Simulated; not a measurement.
# BaVO3, PBE +U with spin-orbit coupling: a self-consistent calculation at fixed positions

Program: an electronic-structure code (development build), plane waves with its own PAW datasets. The cell is a known structure type with other elements put in, at an estimated volume. It was generated, and needn't be a real material.

## Input

Lengths are in Å, energies in eV and positions fractional. Keys for the starting density, mixing and convergence are left out.

```yaml
crystal:
  lattice:
    - [3.98305511, 0.0, 0.0]
    - [0.01139958, 3.98303611, 0.0]
    - [0.01139958, 0.01136959, 3.98302612]
  atoms:
    - { symbol: Ba, position: [0.0, 0.0, 0.0] }
    - { symbol: V, position: [0.4893, 0.4893, 0.4893], spin: 2, spin_axis: [0.00286, 0.00285, 0.99999] }
    - { symbol: O, position: [0.5113, 0.5113, 0.02] }
    - { symbol: O, position: [0.02, 0.5113, 0.5113] }
    - { symbol: O, position: [0.5113, 0.02, 0.5113] }
kpoints:
  mp_grid: { grid: [5, 5, 5], shift: [0.5, 0.5, 0.5] }
magnetization:
  noncollinear: true
  spin_orbit: true
scf:
  occupations: { method: fermi_dirac, width: 0.0124 }
hamiltonian:
  pseudopotentials: { kind: paw_fr }
  xc: pbe
  hubbard:
    projectors: all-electron-ortho-atomic
    sites: [{ species: V, l: d, u_eff: 3.26 }]
basis:
  ecutwfc: 420
```

## Result

- Free energy: -10571.8745 eV per cell, -2114.3749 eV per atom (its zero depends on the PAW datasets)
- Energy extrapolated to zero smearing: -10571.8744 eV per cell
- Valence electrons: 41
- k-points at the start of the run: 125
- Spin: spinor wavefunctions
- Total spin moment of the cell: about (0.6, 0.6, 0.6) μB

Electrons near each atom are the smooth valence density's integral over a sphere (radii in Å: Ba 1.40, V 1.40, O 0.95). The spheres may overlap, only waves up to 11 Å⁻¹ are summed, and the values aren't ionic charges. The spin moments are the program's own, under a smooth weight round each atom that overlaps its neighbours', so an atom can show some of a neighbour's spin and they needn't add up to the total.

| Atom | Electrons | Spin moment (x, y, z), μB |
|---|---|---|
| Ba 1 | 7.45 | 0.00, 0.00, 0.00 |
| V 2 | 13.03 | 0.53, 0.52, 0.52 |
| O 3 | 5.71 | 0.04, 0.04, 0.05 |
| O 4 | 5.71 | 0.05, 0.04, 0.04 |
| O 5 | 5.71 | 0.04, 0.05, 0.04 |

Eigenvalues of the Hubbard occupation matrices (spin and orbital together):

- V 2 3d: 0.14 0.18 0.19 0.24 0.25 0.29 0.29 0.33 0.33 0.98

Long-wave Fourier components of the smooth valence density, as the integral over the cell of the density times exp(-iG·r), in electrons:

| h k l | d, Å | Re | Im |
|---|---|---|---|
| 0 0 1 | 3.983 | -9.51 | -0.58 |
| 1 0 0 | 3.983 | -9.51 | -0.58 |
| 0 1 0 | 3.983 | -9.51 | -0.58 |
| 1 0 1 | 2.821 | 6.50 | 2.18 |
| 0 1 1 | 2.821 | 6.50 | 2.18 |
| 1 1 0 | 2.820 | 6.50 | 2.18 |
| 1 0 -1 | 2.812 | 6.53 | 0.00 |
| 0 1 -1 | 2.812 | 6.53 | 0.00 |
| 1 -1 0 | 2.812 | 6.53 | 0.00 |
| 1 1 1 | 2.306 | 5.87 | -4.27 |
| 1 -1 -1 | 2.297 | 5.96 | 1.42 |
| 1 1 -1 | 2.297 | 5.96 | -1.42 |
| 1 -1 1 | 2.297 | 5.96 | -1.42 |
| 0 0 2 | 1.992 | 15.4 | -0.87 |

This state isn't known to be the ground state.
